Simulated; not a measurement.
# La2Pt4F6VHf, r2SCAN: a self-consistent calculation at fixed positions

Program: an electronic-structure code (development build), plane waves with its own PAW datasets. The cell is a stack of two films. It was generated, and needn't be a real material.

## Input

Lengths are in Å, energies in eV and positions fractional. Keys for the starting density, mixing and convergence are left out.

```yaml
crystal:
  lattice:
    - [5.748392, -0.006889, -0.007441]
    - [2.86823, 4.941481, -0.000355]
    - [-0.013121, 0.006852, 10.143257]
  atoms:
    - { symbol: La, position: [0.642428, 0.318806, 0.269734] }
    - { symbol: La, position: [0.95963, 0.625992, 0.355954] }
    - { symbol: Pt, position: [0.104313, 0.821448, 0.060297] }
    - { symbol: Pt, position: [0.117454, 0.336224, 0.062279] }
    - { symbol: Pt, position: [0.606578, 0.774928, 0.107967] }
    - { symbol: Pt, position: [0.295378, 0.021834, 0.324645] }
    - { symbol: F, position: [0.858202, 0.598671, 0.795718] }
    - { symbol: F, position: [0.185685, 0.996304, 0.559084] }
    - { symbol: F, position: [0.222796, 0.45858, 0.593178] }
    - { symbol: F, position: [0.934723, 0.117955, 0.797194] }
    - { symbol: F, position: [0.708298, 0.909006, 0.547238] }
    - { symbol: F, position: [0.414812, 0.53635, 0.77314] }
    - { symbol: V, position: [0.001419, 0.793927, 0.661746] }
    - { symbol: Hf, position: [0.673561, 0.438766, 0.894215] }
kpoints:
  mp_grid: { grid: [4, 4, 2], shift: [0.0, 0.0, 0.5] }
magnetization:
  spin_polarized: false
scf:
  occupations: { method: fermi_dirac, width: 0.0104 }
  lower_state_search: "off"
hamiltonian:
  pseudopotentials: { kind: paw }
  xc: r2scan
basis:
  ecutwfc: 500
```

## Result

- Free energy: -86191.7632 eV per cell, -6156.5545 eV per atom (its zero depends on the PAW datasets)
- Energy extrapolated to zero smearing: -86191.7585 eV per cell
- Valence electrons: 175
- k-points at the start of the run: 16
- Spin: not polarised

Electrons near each atom are the smooth valence density's integral over a sphere (radii in Å: La 1.40, Pt 1.40, F 0.96, V 1.40, Hf 1.40). The spheres may overlap, only waves up to 11 Å⁻¹ are summed, and the values aren't ionic charges.

| Atom | Electrons |
|---|---|
| La 1 | 8.17 |
| La 2 | 8.22 |
| Pt 3 | 16.77 |
| Pt 4 | 16.84 |
| Pt 5 | 16.95 |
| Pt 6 | 16.84 |
| F 7 | 6.77 |
| F 8 | 6.64 |
| F 9 | 6.73 |
| F 10 | 6.78 |
| F 11 | 6.73 |
| F 12 | 6.87 |
| V 13 | 12.42 |
| Hf 14 | 24.50 |

Long-wave Fourier components of the smooth valence density, as its integral over the cell times exp(-iG·r), in electrons:

| h k l | d, Å | Re | Im |
|---|---|---|---|
| 0 0 1 | 10.143 | 29.5 | -2.57 |
| 0 0 2 | 5.072 | 3.21 | -8.22 |
| 1 0 0 | 4.975 | 16.5 | 0.44 |
| 1 1 0 | 4.965 | 3.28 | -17.6 |
| 0 1 0 | 4.945 | -10.5 | 16.8 |
| 1 0 -1 | 4.472 | 16.0 | 6.76 |
| 1 1 -1 | 4.462 | 25.7 | -48.3 |
| 1 0 1 | 4.462 | -21.1 | 24.9 |
| 1 1 1 | 4.456 | -0.45 | 4.72 |
| 0 1 1 | 4.447 | -25.8 | -25.7 |
| 0 1 -1 | 4.442 | -26.9 | 19.7 |
| 1 0 -2 | 3.557 | 29.0 | 9.97 |
| 1 1 -2 | 3.550 | -32.7 | -18.2 |
| 1 0 2 | 3.546 | -13.8 | -24.6 |

This state isn't known to be the ground state.
